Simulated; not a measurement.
# Cd8K2, a composed functional: a self-consistent calculation at fixed positions

Program: an electronic-structure code (development build), plane waves with its own PAW datasets. The cell is a known structure type with other elements put in, then strained and with its atoms displaced. It was generated, and needn't be a real material.

## Input

Lengths are in Å, energies in eV and positions fractional. Keys for the starting density, mixing and convergence are left out.

```yaml
crystal:
  lattice:
    - [-0.013748, 5.084078, -0.064145]
    - [5.915006, -2.557978, 0.071708]
    - [-1.640083, 2.658153, -8.89561]
  atoms:
    - { symbol: Cd, position: [0.424081, 0.285877, 0.440208] }
    - { symbol: Cd, position: [0.577708, 0.795211, 0.548288] }
    - { symbol: Cd, position: [0.153303, 0.285972, 0.945625] }
    - { symbol: Cd, position: [0.818923, 0.756595, 0.03697] }
    - { symbol: Cd, position: [0.126472, 0.939292, 0.676811] }
    - { symbol: Cd, position: [0.909615, 0.078024, 0.287438] }
    - { symbol: Cd, position: [0.500148, 0.242703, 0.12542] }
    - { symbol: Cd, position: [0.487356, 0.792687, 0.89603] }
    - { symbol: K, position: [0.133909, 0.615426, 0.294066] }
    - { symbol: K, position: [0.808299, 0.355868, 0.715375] }
kpoints:
  mp_grid: { grid: [4, 3, 2], shift: [0.0, 0.0, 0.5] }
magnetization:
  spin_polarized: false
scf:
  occupations: { method: methfessel_paxton, width: 0.2526 }
  lower_state_search: "off"
hamiltonian:
  pseudopotentials: { kind: paw }
  xc: { exchange: rpbe, correlation: pbe }
basis:
  ecutwfc: 420
```

## Result

- Free energy: -69184.9259 eV per cell, -6918.4926 eV per atom (its zero depends on the PAW datasets)
- Energy extrapolated to zero smearing: -69184.9235 eV per cell
- Valence electrons: 178
- k-points at the start of the run: 12
- Spin: not polarised

Electrons near each atom are the smooth valence density's integral over a sphere (radii in Å: Cd 1.40, K 1.40). The spheres may overlap, only waves up to 11 Å⁻¹ are summed, and the values aren't ionic charges.

| Atom | Electrons |
|---|---|
| Cd 1 | 18.72 |
| Cd 2 | 18.75 |
| Cd 3 | 18.71 |
| Cd 4 | 18.79 |
| Cd 5 | 18.76 |
| Cd 6 | 18.77 |
| Cd 7 | 18.74 |
| Cd 8 | 18.75 |
| K 9 | 7.89 |
| K 10 | 7.88 |

Long-wave Fourier components of the smooth valence density, as its integral over the cell times exp(-iG·r), in electrons:

| h k l | d, Å | Re | Im |
|---|---|---|---|
| 0 0 1 | 8.850 | 12.2 | -2.55 |
| 0 1 0 | 5.803 | 25.3 | -3.10 |
| 0 1 -1 | 5.334 | 19.5 | -3.24 |
| 1 -1 1 | 4.617 | -0.14 | -1.63 |
| 1 0 0 | 4.561 | -13.6 | -1.36 |
| 0 1 1 | 4.482 | -34.3 | 4.56 |
| 1 0 1 | 4.445 | 20.4 | 2.79 |
| 0 0 2 | 4.425 | 20.9 | -0.64 |
| 1 -1 0 | 4.399 | 35.2 | 6.44 |
| 0 1 -2 | 3.888 | -22.8 | 21.4 |
| 1 -1 2 | 3.844 | -11.9 | 7.78 |
| 1 0 -1 | 3.751 | -3.74 | 4.06 |
| 1 0 2 | 3.565 | -18.8 | 1.27 |
| 1 -1 -1 | 3.492 | 10.3 | 12.2 |

This state isn't known to be the ground state.
